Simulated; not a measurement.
# TbRh, PBE: a self-consistent calculation at fixed positions

Program: an electronic-structure code (development build), plane waves with its own PAW datasets. The cell is a known structure type with other elements put in, at an estimated volume. It was generated, and needn't be a real material.

## Input

Lengths are in Å, energies in eV and positions fractional. Keys for the starting density, mixing and convergence are left out.

```yaml
crystal:
  lattice:
    - [3.44369744, 0.0, 0.0]
    - [0.0, 3.44369744, 0.0]
    - [0.0, 0.0, 3.44369744]
  atoms:
    - { symbol: Tb, position: [0.5, 0.5, 0.5] }
    - { symbol: Rh, position: [0.0, 0.0, 0.0] }
kpoints:
  mp_grid: { grid: [5, 5, 5], shift: [0.0, 0.0, 0.0] }
magnetization:
  spin_polarized: true
scf:
  occupations: { method: tetrahedron }
hamiltonian:
  pseudopotentials: { kind: paw }
  xc: pbe
basis:
  ecutwfc: 420
```

## Result

- Free energy: -16348.2395 eV per cell, -8174.1197 eV per atom (its zero depends on the PAW datasets)
- Valence electrons: 36
- k-points at the start of the run: 63 (the crystal's symmetry wasn't imposed)
- Spin: collinear
- Total spin moment of the cell: about 6.0 μB

Electrons near each atom are the smooth valence density's integral over a sphere (radii in Å: Tb 1.40, Rh 1.40). The spheres may overlap, only waves up to 11 Å⁻¹ are summed, and the values aren't ionic charges. The spin moments are the program's own, from other spheres that don't overlap.

| Atom | Electrons | Spin moment, μB |
|---|---|---|
| Tb 1 | 16.84 | 5.91 |
| Rh 2 | 16.21 | 0.02 |

Long-wave Fourier components of the smooth valence density, as its integral over the cell times exp(-iG·r), in electrons:

| h k l | d, Å | Re | Im |
|---|---|---|---|
| 0 0 1 | 3.444 | -0.77 | 0.00 |
| 0 1 0 | 3.444 | -0.77 | 0.00 |
| 1 0 0 | 3.444 | -0.77 | 0.00 |
| 0 1 1 | 2.435 | 18.2 | 0.00 |
| 0 1 -1 | 2.435 | 18.2 | 0.00 |
| 1 0 1 | 2.435 | 18.2 | 0.00 |
| 1 0 -1 | 2.435 | 18.2 | 0.00 |
| 1 1 0 | 2.435 | 18.2 | 0.00 |
| 1 -1 0 | 2.435 | 18.2 | 0.00 |
| 1 1 1 | 1.988 | -1.05 | 0.00 |
| 1 1 -1 | 1.988 | -1.02 | 0.00 |
| 1 -1 1 | 1.988 | -1.02 | 0.00 |
| 1 -1 -1 | 1.988 | -1.02 | 0.00 |
| 0 0 2 | 1.722 | 11.1 | 0.00 |

This state isn't known to be the ground state. An open f shell has many self-consistent states, and a run often ends in a higher one.
